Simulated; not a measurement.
# Na2TeH2, r2SCAN: a self-consistent calculation at fixed positions

Program: an electronic-structure code (development build), plane waves with its own PAW datasets. The cell is a known structure type with other elements put in, at an estimated volume. It was generated, and needn't be a real material.

## Input

Lengths are in Å, energies in eV and positions fractional. Keys for the starting density, mixing and convergence are left out.

```yaml
crystal:
  lattice:
    - [-2.911285, 2.911285, 2.911929]
    - [2.911285, -2.911285, 2.911929]
    - [2.911285, 2.911285, -2.911929]
  atoms:
    - { symbol: Na, position: [0.75, 0.25, 0.5] }
    - { symbol: Na, position: [0.25, 0.75, 0.5] }
    - { symbol: Te, position: [0.5, 0.5, 0.0] }
    - { symbol: H, position: [0.89724, 0.89724, 0.0] }
    - { symbol: H, position: [0.10276, 0.10276, 0.0] }
kpoints:
  mp_grid: { grid: [5, 5, 5], shift: [0.0, 0.0, 0.0] }
magnetization:
  spin_polarized: false
scf:
  occupations: { method: fermi_dirac, width: 0.0106 }
  lower_state_search: "off"
hamiltonian:
  pseudopotentials: { kind: paw }
  xc: r2scan
basis:
  ecutwfc: 500
```

## Result

- Free energy: -10005.2176 eV per cell, -2001.0435 eV per atom (its zero depends on the PAW datasets)
- Energy extrapolated to zero smearing: -10005.2176 eV per cell
- Valence electrons: 36
- k-points at the start of the run: 18
- Spin: not polarised

Electrons near each atom are the smooth valence density's integral over a sphere (radii in Å: Na 1.40, Te 1.40, H 0.66). The spheres may overlap, only waves up to 11 Å⁻¹ are summed, and the values aren't ionic charges.

| Atom | Electrons |
|---|---|
| Na 1 | 8.20 |
| Na 2 | 8.20 |
| Te 3 | 14.19 |
| H 4 | 0.57 |
| H 5 | 0.57 |

Long-wave Fourier components of the smooth valence density, as its integral over the cell times exp(-iG·r), in electrons:

| h k l | d, Å | Re | Im |
|---|---|---|---|
| 0 1 0 | 4.118 | -10.6 | 0.00 |
| 0 1 -1 | 4.118 | -10.6 | 0.00 |
| 1 0 0 | 4.118 | -10.6 | 0.00 |
| 1 0 -1 | 4.118 | -10.6 | 0.00 |
| 0 0 1 | 4.117 | -1.14 | 0.00 |
| 1 -1 0 | 4.117 | -1.14 | 0.00 |
| 1 1 -1 | 2.912 | -3.53 | 0.00 |
| 1 -1 1 | 2.911 | 23.5 | 0.00 |
| 1 -1 -1 | 2.911 | 23.5 | 0.00 |
| 0 2 -1 | 2.377 | 19.7 | 0.00 |
| 1 1 0 | 2.377 | 19.7 | 0.00 |
| 1 1 -2 | 2.377 | 19.7 | 0.00 |
| 2 0 -1 | 2.377 | 19.7 | 0.00 |
| 0 1 1 | 2.377 | -6.44 | 0.00 |

This state isn't known to be the ground state.
